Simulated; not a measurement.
# B2Ir3YO7Be4Te, PBE: a self-consistent calculation at fixed positions

Program: an electronic-structure code (development build), plane waves with its own PAW datasets. The cell is a stack of two films. It was generated, and needn't be a real material.

## Input

Lengths are in Å, energies in eV and positions fractional. Keys for the starting density, mixing and convergence are left out.

```yaml
crystal:
  lattice:
    - [5.470695, 0.117311, -0.028283]
    - [2.836998, 4.793043, -0.094652]
    - [-0.042286, -0.138913, 8.034261]
  atoms:
    - { symbol: B, position: [0.591121, 0.272022, 0.293042] }
    - { symbol: B, position: [0.916872, 0.607722, 0.299265] }
    - { symbol: Ir, position: [0.746627, 0.440864, 0.103075] }
    - { symbol: Ir, position: [0.242642, 0.446353, 0.098555] }
    - { symbol: Ir, position: [0.743651, 0.942648, 0.100378] }
    - { symbol: "Y", position: [0.24332, 0.949385, 0.300536] }
    - { symbol: O, position: [0.869038, 0.72618, 0.899127] }
    - { symbol: O, position: [0.205513, 0.556912, 0.636975] }
    - { symbol: O, position: [0.698285, 0.566227, 0.64074] }
    - { symbol: O, position: [0.867336, 0.23254, 0.89777] }
    - { symbol: O, position: [0.359398, 0.233963, 0.899237] }
    - { symbol: O, position: [0.376826, 0.723414, 0.899323] }
    - { symbol: O, position: [0.696379, 0.072692, 0.641038] }
    - { symbol: Be, position: [0.713401, 0.554731, 0.840981] }
    - { symbol: Be, position: [0.689852, 0.07081, 0.838144] }
    - { symbol: Be, position: [0.190752, 0.584429, 0.8246] }
    - { symbol: Be, position: [0.540784, 0.412636, 0.571247] }
    - { symbol: Te, position: [0.878218, 0.736997, 0.501805] }
kpoints:
  mp_grid: { grid: [4, 4, 3], shift: [0.0, 0.5, 0.0] }
magnetization:
  spin_polarized: false
scf:
  occupations: { method: fermi_dirac }
  lower_state_search: "off"
hamiltonian:
  pseudopotentials: { kind: paw }
  xc: pbe
basis:
  ecutwfc: 420
```

## Result

- Free energy: -51284.7458 eV per cell, -2849.1525 eV per atom (its zero depends on the PAW datasets)
- Energy extrapolated to zero smearing: -51284.6245 eV per cell
- Valence electrons: 134
- k-points at the start of the run: 24
- Spin: not polarised

Electrons near each atom are the smooth valence density's integral over a sphere (radii in Å: B 1.15, Ir 1.40, Y 1.40, O 0.95, Be 1.31, Te 1.40). The spheres may overlap, only waves up to 11 Å⁻¹ are summed, and the values aren't ionic charges.

| Atom | Electrons |
|---|---|
| B 1 | 2.77 |
| B 2 | 3.59 |
| Ir 3 | 16.38 |
| Ir 4 | 16.43 |
| Ir 5 | 16.46 |
| Y 6 | 8.75 |
| O 7 | 5.98 |
| O 8 | 5.93 |
| O 9 | 5.82 |
| O 10 | 5.82 |
| O 11 | 5.82 |
| O 12 | 5.66 |
| O 13 | 5.85 |
| Be 14 | 5.02 |
| Be 15 | 4.64 |
| Be 16 | 4.80 |
| Be 17 | 3.57 |
| Te 18 | 15.13 |

Long-wave Fourier components of the smooth valence density, as its integral over the cell times exp(-iG·r), in electrons:

| h k l | d, Å | Re | Im |
|---|---|---|---|
| 0 0 1 | 8.030 | 27.5 | -9.89 |
| 1 1 0 | 4.823 | -10.8 | 22.0 |
| 0 1 0 | 4.729 | -16.1 | 10.8 |
| 1 0 0 | 4.648 | 5.62 | 22.9 |
| 1 1 -1 | 4.182 | 5.34 | -1.98 |
| 0 1 -1 | 4.137 | -4.20 | -13.2 |
| 1 1 1 | 4.089 | 0.48 | 1.62 |
| 1 0 1 | 4.038 | -8.18 | -1.63 |
| 0 1 1 | 4.016 | -9.04 | -18.2 |
| 0 0 2 | 4.015 | 15.6 | -23.2 |
| 1 0 -1 | 4.008 | -5.14 | 2.82 |
| 1 1 -2 | 3.125 | -25.2 | 8.20 |
| 0 1 -2 | 3.113 | -3.19 | -7.96 |
| 1 0 2 | 3.052 | 22.3 | 13.2 |

This state isn't known to be the ground state.
